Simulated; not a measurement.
# Ag2Cd4S8Ga2, a composed functional: a self-consistent calculation at fixed positions

Program: an electronic-structure code (development build), plane waves with its own PAW datasets. The cell is a crystal's, with a point defect. It was generated, and needn't be a real material. It carries a charge of -1 e.

## Input

Lengths are in Å, energies in eV and positions fractional. Keys for the starting density, mixing and convergence are left out.

```yaml
crystal:
  lattice:
    - [8.244352, 0.205501, 0.083508]
    - [0.175202, 6.792859, 0.108876]
    - [0.067728, 0.103573, 6.721268]
  atoms:
    - { symbol: Ag, position: [0.9956, 0.335449, 0.510597] }
    - { symbol: Ag, position: [0.498429, 0.661146, 0.005111] }
    - { symbol: Cd, position: [0.247085, 0.824034, 0.498723] }
    - { symbol: Cd, position: [0.250151, 0.171791, 0.009081] }
    - { symbol: S, position: [0.748428, 0.822774, 0.51255] }
    - { symbol: Cd, position: [0.754252, 0.179292, 0.009541] }
    - { symbol: Ga, position: [0.501745, 0.327152, 0.500118] }
    - { symbol: Ga, position: [0.003966, 0.676995, 0.007073] }
    - { symbol: S, position: [0.269924, 0.179847, 0.391955] }
    - { symbol: S, position: [0.238123, 0.830715, 0.897815] }
    - { symbol: Cd, position: [0.737012, 0.175498, 0.379436] }
    - { symbol: S, position: [0.764683, 0.827198, 0.893036] }
    - { symbol: S, position: [0.000575, 0.684807, 0.358206] }
    - { symbol: S, position: [0.50274, 0.322404, 0.862085] }
    - { symbol: S, position: [0.50046, 0.638897, 0.395553] }
    - { symbol: S, position: [0.996192, 0.359438, 0.894905] }
kpoints:
  mp_grid: { grid: [3, 3, 3], shift: [0.0, 0.5, 0.0] }
magnetization:
  spin_polarized: false
scf:
  occupations: { method: fermi_dirac }
  lower_state_search: "off"
hamiltonian:
  pseudopotentials: { kind: paw }
  xc:
    exchange: { pbe: { weight: 1.0, kappa: 1.12, mu: 0.1431 } }
    correlation: pbesol
total_charge: -1
basis:
  ecutwfc: 420
```

## Result

- Free energy: -62516.6539 eV per cell, -3907.2909 eV per atom (its zero depends on the PAW datasets)
- Energy extrapolated to zero smearing: -62516.5750 eV per cell
- Valence electrons: 193
- k-points at the start of the run: 14
- Spin: not polarised

Electrons near each atom are the smooth valence density's integral over a sphere (radii in Å: Ag 1.40, Cd 1.40, S 1.32, Ga 1.40). The spheres may overlap, only waves up to 11 Å⁻¹ are summed, and the values aren't ionic charges.

| Atom | Electrons |
|---|---|
| Ag 1 | 18.06 |
| Ag 2 | 18.06 |
| Cd 3 | 18.78 |
| Cd 4 | 18.80 |
| S 5 | 5.12 |
| Cd 6 | 18.92 |
| Ga 7 | 12.40 |
| Ga 8 | 12.21 |
| S 9 | 5.37 |
| S 10 | 5.40 |
| Cd 11 | 19.08 |
| S 12 | 5.30 |
| S 13 | 5.33 |
| S 14 | 5.40 |
| S 15 | 5.38 |
| S 16 | 5.40 |

Long-wave Fourier components of the smooth valence density, as the integral over the cell of the density times exp(-iG·r), in electrons:

| h k l | d, Å | Re | Im |
|---|---|---|---|
| 1 0 0 | 8.235 | -0.63 | 0.43 |
| 0 1 0 | 6.784 | 2.46 | -23.6 |
| 0 0 1 | 6.718 | 3.96 | -11.5 |
| 1 1 0 | 5.370 | 24.7 | -5.41 |
| 1 0 1 | 5.255 | 1.57 | 4.15 |
| 1 0 -1 | 5.158 | -14.9 | 1.30 |
| 1 -1 0 | 5.112 | -23.2 | 3.61 |
| 0 1 1 | 4.848 | -5.63 | 2.94 |
| 0 1 -1 | 4.702 | 9.27 | 12.5 |
| 1 1 1 | 4.272 | -7.23 | -8.42 |
| 1 1 -1 | 4.122 | -18.1 | 8.50 |
| 2 0 0 | 4.118 | -12.1 | -0.89 |
| 1 -1 -1 | 4.090 | 21.1 | -5.40 |
| 1 -1 1 | 4.046 | 25.3 | 9.89 |

This state isn't known to be the ground state.
